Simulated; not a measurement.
# PtLa2Si4Al6, PBE: a self-consistent calculation at fixed positions

Program: an electronic-structure code (development build), plane waves with its own PAW datasets. The cell is a known structure type with other elements put in, at an estimated volume. It was generated, and needn't be a real material.

## Input

Lengths are in Å, energies in eV and positions fractional. Keys for the starting density, mixing and convergence are left out.

```yaml
crystal:
  lattice:
    - [4.18911, 0.0, 0.0]
    - [-2.094555, 3.62788, 0.0]
    - [-2.094555, 1.209293, 17.138449]
  atoms:
    - { symbol: Pt, position: [0.0, 0.0, 0.0] }
    - { symbol: La, position: [0.43357, 0.56643, 0.30081] }
    - { symbol: La, position: [0.56643, 0.43357, 0.69919] }
    - { symbol: Si, position: [0.13491, 0.86509, 0.40473] }
    - { symbol: Si, position: [0.86509, 0.13491, 0.59527] }
    - { symbol: Al, position: [0.68206, 0.31794, 0.04608] }
    - { symbol: Al, position: [0.31794, 0.68206, 0.95392] }
    - { symbol: Al, position: [0.81494, 0.18506, 0.44472] }
    - { symbol: Al, position: [0.18506, 0.81494, 0.55528] }
    - { symbol: Si, position: [0.73371, 0.26629, 0.20103] }
    - { symbol: Si, position: [0.26629, 0.73371, 0.79897] }
    - { symbol: Al, position: [0.04996, 0.95004, 0.14988] }
    - { symbol: Al, position: [0.95004, 0.04996, 0.85012] }
kpoints:
  mp_grid: { grid: [5, 5, 1], shift: [0.0, 0.0, 0.5] }
magnetization:
  spin_polarized: false
scf:
  occupations: { method: gaussian, width: 0.0277 }
  lower_state_search: "off"
hamiltonian:
  pseudopotentials: { kind: paw }
  xc: pbe
basis:
  ecutwfc: 420
```

## Result

- Free energy: -30798.2870 eV per cell, -2369.0990 eV per atom (its zero depends on the PAW datasets)
- Energy extrapolated to zero smearing: -30798.2853 eV per cell
- Valence electrons: 74
- k-points at the start of the run: 9
- Spin: not polarised

Electrons near each atom are the smooth valence density's integral over a sphere (radii in Å: Pt 1.40, La 1.40, Si 1.40, Al 1.40). The spheres may overlap, only waves up to 11 Å⁻¹ are summed, and the values aren't ionic charges.

| Atom | Electrons |
|---|---|
| Pt 1 | 17.34 |
| La 2 | 8.31 |
| La 3 | 8.31 |
| Si 4 | 3.54 |
| Si 5 | 3.54 |
| Al 6 | 2.29 |
| Al 7 | 2.29 |
| Al 8 | 2.17 |
| Al 9 | 2.17 |
| Si 10 | 3.48 |
| Si 11 | 3.48 |
| Al 12 | 2.14 |
| Al 13 | 2.14 |

Long-wave Fourier components of the smooth valence density, as its integral over the cell times exp(-iG·r), in electrons:

| h k l | d, Å | Re | Im |
|---|---|---|---|
| 0 0 1 | 17.138 | 10.5 | 0.00 |
| 0 0 2 | 8.569 | 4.86 | 0.00 |
| 0 0 3 | 5.713 | 22.4 | 0.00 |
| 0 0 4 | 4.285 | 15.4 | 0.00 |
| 0 1 0 | 3.619 | 6.64 | 0.00 |
| 1 0 0 | 3.619 | 6.64 | 0.00 |
| 1 -1 -1 | 3.619 | 6.65 | 0.00 |
| 0 1 1 | 3.592 | 14.8 | 0.00 |
| 1 0 -1 | 3.592 | 14.8 | 0.00 |
| 1 -1 0 | 3.592 | 14.8 | 0.00 |
| 0 1 -1 | 3.491 | 11.4 | 0.00 |
| 1 0 1 | 3.491 | 11.4 | 0.00 |
| 1 -1 -2 | 3.491 | 11.4 | 0.00 |
| 0 0 5 | 3.428 | 8.97 | 0.00 |

This state isn't known to be the ground state.
